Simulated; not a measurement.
# Co2O4H4, r2SCAN: a self-consistent calculation at fixed positions

Program: an electronic-structure code (development build), plane waves with its own PAW datasets. The cell is a known structure type with other elements put in, at an estimated volume. It was generated, and needn't be a real material.

## Input

Lengths are in Å, energies in eV and positions fractional. Keys for the starting density, mixing and convergence are left out.

```yaml
crystal:
  lattice:
    - [3.13046571, 0.0, 4.61139923]
    - [-1.56523235, 2.71106467, 0.0]
    - [3.13046571, 0.0, -4.61139923]
  atoms:
    - { symbol: Co, position: [0.0, 0.0, 0.0], spin: 3.0 }
    - { symbol: Co, position: [0.5, 0.0, 0.5], spin: -3.0 }
    - { symbol: O, position: [0.2743, 0.6667, 0.059], spin: 0.0 }
    - { symbol: O, position: [0.7743, 0.6667, 0.559], spin: 0.0 }
    - { symbol: O, position: [0.2257, 0.3333, 0.441], spin: 0.0 }
    - { symbol: O, position: [0.7257, 0.3333, 0.941], spin: 0.0 }
    - { symbol: H, position: [0.3935, 0.6667, 0.9398], spin: 0.0 }
    - { symbol: H, position: [0.8935, 0.6667, 0.4398], spin: 0.0 }
    - { symbol: H, position: [0.1065, 0.3333, 0.5602], spin: 0.0 }
    - { symbol: H, position: [0.6065, 0.3333, 0.0602], spin: 0.0 }
kpoints:
  mp_grid: { grid: [4, 7, 4], shift: [0.5, 0.0, 0.5] }
magnetization:
  spin_polarized: true
scf:
  occupations: { method: fermi_dirac, width: 0.0596 }
hamiltonian:
  pseudopotentials: { kind: paw }
  xc: r2scan
basis:
  ecutwfc: 500
```

## Result

- Free energy: -12599.9645 eV per cell, -1259.9965 eV per atom (its zero depends on the PAW datasets)
- Energy extrapolated to zero smearing: -12599.9645 eV per cell
- Valence electrons: 62
- k-points at the start of the run: 56
- Spin: collinear
- Total spin moment of the cell: about 0.0 μB

Electrons near each atom are the smooth valence density's integral over a sphere (radii in Å: Co 1.39, O 0.95, H 0.66). The spheres may overlap, only waves up to 11 Å⁻¹ are summed, and the values aren't ionic charges. The spin moments are the program's own, from other spheres that don't overlap.

| Atom | Electrons | Spin moment, μB |
|---|---|---|
| Co 1 | 16.71 | 2.56 |
| Co 2 | 16.71 | -2.56 |
| O 3 | 5.80 | 0.03 |
| O 4 | 5.80 | -0.03 |
| O 5 | 5.80 | -0.03 |
| O 6 | 5.80 | 0.03 |
| H 7 | 0.78 | 0.00 |
| H 8 | 0.78 | 0.00 |
| H 9 | 0.78 | 0.00 |
| H 10 | 0.78 | 0.00 |

Long-wave Fourier components of the smooth valence density, as its integral over the cell times exp(-iG·r), in electrons:

| h k l | d, Å | Re | Im |
|---|---|---|---|
| 1 0 -1 | 4.611 | 31.1 | 0.00 |
| 0 1 0 | 2.711 | 14.4 | 0.00 |
| 1 0 1 | 2.711 | 14.5 | 0.00 |
| 1 -1 1 | 2.711 | 14.4 | 0.00 |
| 1 1 -1 | 2.337 | 33.6 | 0.00 |
| 1 -1 -1 | 2.337 | 7.96 | 0.00 |
| 0 0 2 | 2.337 | 33.6 | 0.00 |
| 2 0 0 | 2.337 | 8.10 | 0.00 |
| 0 1 -2 | 2.337 | 7.97 | 0.00 |
| 2 -1 0 | 2.337 | 33.6 | 0.00 |
| 2 0 -2 | 2.306 | 9.27 | 0.00 |
| 2 1 -2 | 1.756 | 24.2 | 0.00 |
| 2 -1 -2 | 1.756 | 18.0 | 0.00 |
| 1 0 -3 | 1.756 | 24.1 | 0.00 |

This state isn't known to be the ground state.
